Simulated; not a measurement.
# Pt3Lu, r2SCAN with spin-orbit coupling: a self-consistent calculation at fixed positions

Program: an electronic-structure code (development build), plane waves with its own PAW datasets. The cell matches entry 1523563 of the Crystallography Open Database, at 1.043 times its volume per atom.

## Input

Lengths are in Å, energies in eV and positions fractional. Keys for the starting density, mixing and convergence are left out.

```yaml
crystal:
  lattice:
    - [4.084219, 0.0, 0.0]
    - [0.0, 4.084219, 0.0]
    - [0.0, 0.0, 4.084219]
  atoms:
    - { symbol: Pt, position: [0.0, 0.5, 0.5] }
    - { symbol: Pt, position: [0.5, 0.0, 0.5] }
    - { symbol: Pt, position: [0.5, 0.5, 0.0] }
    - { symbol: Lu, position: [0.0, 0.0, 0.0] }
kpoints:
  mp_grid: { grid: [5, 5, 5], shift: [0.5, 0.5, 0.5] }
magnetization:
  noncollinear: true
  spin_orbit: true
scf:
  occupations: { method: fermi_dirac }
hamiltonian:
  pseudopotentials: { kind: paw_fr }
  xc: r2scan
basis:
  ecutwfc: 500
```

## Result

- Free energy: -52259.0212 eV per cell, -13064.7553 eV per atom (its zero depends on the PAW datasets)
- Energy extrapolated to zero smearing: -52258.9774 eV per cell
- Valence electrons: 79
- k-points at the start of the run: 10
- Spin: spinor wavefunctions, with every site's spin moment under 0.01 μB

Electrons near each atom are the smooth valence density's integral over a sphere (radii in Å: Pt 1.40, Lu 1.40). The spheres may overlap, only waves up to 11 Å⁻¹ are summed, and the values aren't ionic charges.

| Atom | Electrons |
|---|---|
| Pt 1 | 17.02 |
| Pt 2 | 17.02 |
| Pt 3 | 17.02 |
| Lu 4 | 23.10 |

Long-wave Fourier components of the smooth valence density, as its integral over the cell times exp(-iG·r), in electrons:

| h k l | d, Å | Re | Im |
|---|---|---|---|
| 0 0 1 | 4.084 | 6.39 | 0.00 |
| 0 1 0 | 4.084 | 6.39 | 0.00 |
| 1 0 0 | 4.084 | 6.39 | 0.00 |
| 0 1 1 | 2.888 | 6.33 | 0.00 |
| 0 1 -1 | 2.888 | 6.33 | 0.00 |
| 1 0 1 | 2.888 | 6.33 | 0.00 |
| 1 0 -1 | 2.888 | 6.33 | 0.00 |
| 1 1 0 | 2.888 | 6.33 | 0.00 |
| 1 -1 0 | 2.888 | 6.33 | 0.00 |
| 1 1 1 | 2.358 | 39.2 | 0.00 |
| 1 1 -1 | 2.358 | 39.2 | 0.00 |
| 1 -1 1 | 2.358 | 39.2 | 0.00 |
| 1 -1 -1 | 2.358 | 39.2 | 0.00 |
| 0 0 2 | 2.042 | 32.6 | 0.00 |

This state isn't known to be the ground state.
